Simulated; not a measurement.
# Ni2F4, r2SCAN +U: a self-consistent calculation at fixed positions

Program: an electronic-structure code (development build), plane waves with its own PAW datasets. The cell matches entry 9007538 of the Crystallography Open Database, at 1.025 times its volume per atom.

## Input

Lengths are in Å, energies in eV and positions fractional. Keys for the starting density, mixing and convergence are left out.

```yaml
crystal:
  lattice:
    - [4.68850727, 0.0, 0.0]
    - [0.0, 4.68850727, 0.0]
    - [0.0, 0.0, 3.1094711]
  atoms:
    - { symbol: Ni, position: [0.0, 0.0, 0.0], spin: 2.0 }
    - { symbol: Ni, position: [0.5, 0.5, 0.5], spin: -2.0 }
    - { symbol: F, position: [0.3012, 0.3012, 0.0] }
    - { symbol: F, position: [0.1988, 0.8012, 0.5] }
    - { symbol: F, position: [0.6988, 0.6988, 0.0] }
    - { symbol: F, position: [0.8012, 0.1988, 0.5] }
kpoints:
  mp_grid: { grid: [4, 4, 6], shift: [0.5, 0.5, 0.5] }
magnetization:
  spin_polarized: true
scf:
  occupations: { method: gaussian, width: 0.2399 }
hamiltonian:
  pseudopotentials: { kind: paw }
  xc: r2scan
  hubbard:
    projectors: all-electron-ortho-atomic
    sites: [{ species: Ni, l: d, u_eff: 2.92 }]
basis:
  ecutwfc: 500
```

## Result

- Free energy: -14930.9049 eV per cell, -2488.4841 eV per atom (its zero depends on the PAW datasets)
- Energy extrapolated to zero smearing: -14930.9049 eV per cell
- Valence electrons: 64
- k-points at the start of the run: 18
- Spin: collinear
- Total spin moment of the cell: about 0.0 μB

Electrons near each atom are the smooth valence density's integral over a sphere (radii in Å: Ni 1.38, F 0.96). The spheres may overlap, only waves up to 11 Å⁻¹ are summed, and the values aren't ionic charges. The spin moments are the program's own, from other spheres that don't overlap.

| Atom | Electrons | Spin moment, μB |
|---|---|---|
| Ni 1 | 17.48 | 1.76 |
| Ni 2 | 17.48 | -1.76 |
| F 3 | 6.77 | -0.03 |
| F 4 | 6.77 | 0.03 |
| F 5 | 6.77 | -0.03 |
| F 6 | 6.77 | 0.03 |

Long-wave Fourier components of the smooth valence density, as its integral over the cell times exp(-iG·r), in electrons:

| h k l | d, Å | Re | Im |
|---|---|---|---|
| 1 1 0 | 3.315 | 30.1 | 0.00 |
| 1 -1 0 | 3.315 | 30.1 | 0.00 |
| 0 1 1 | 2.591 | 18.6 | 0.00 |
| 0 1 -1 | 2.591 | 18.6 | 0.00 |
| 1 0 1 | 2.591 | 18.6 | 0.00 |
| 1 0 -1 | 2.591 | 18.6 | 0.00 |
| 0 2 0 | 2.344 | 8.66 | 0.00 |
| 2 0 0 | 2.344 | 8.66 | 0.00 |
| 1 1 1 | 2.268 | -16.3 | 0.00 |
| 1 1 -1 | 2.268 | -16.3 | 0.00 |
| 1 -1 1 | 2.268 | 16.3 | 0.00 |
| 1 -1 -1 | 2.268 | 16.3 | 0.00 |
| 1 2 0 | 2.097 | 9.58 | 0.00 |
| 1 -2 0 | 2.097 | -9.58 | 0.00 |

This state isn't known to be the ground state.
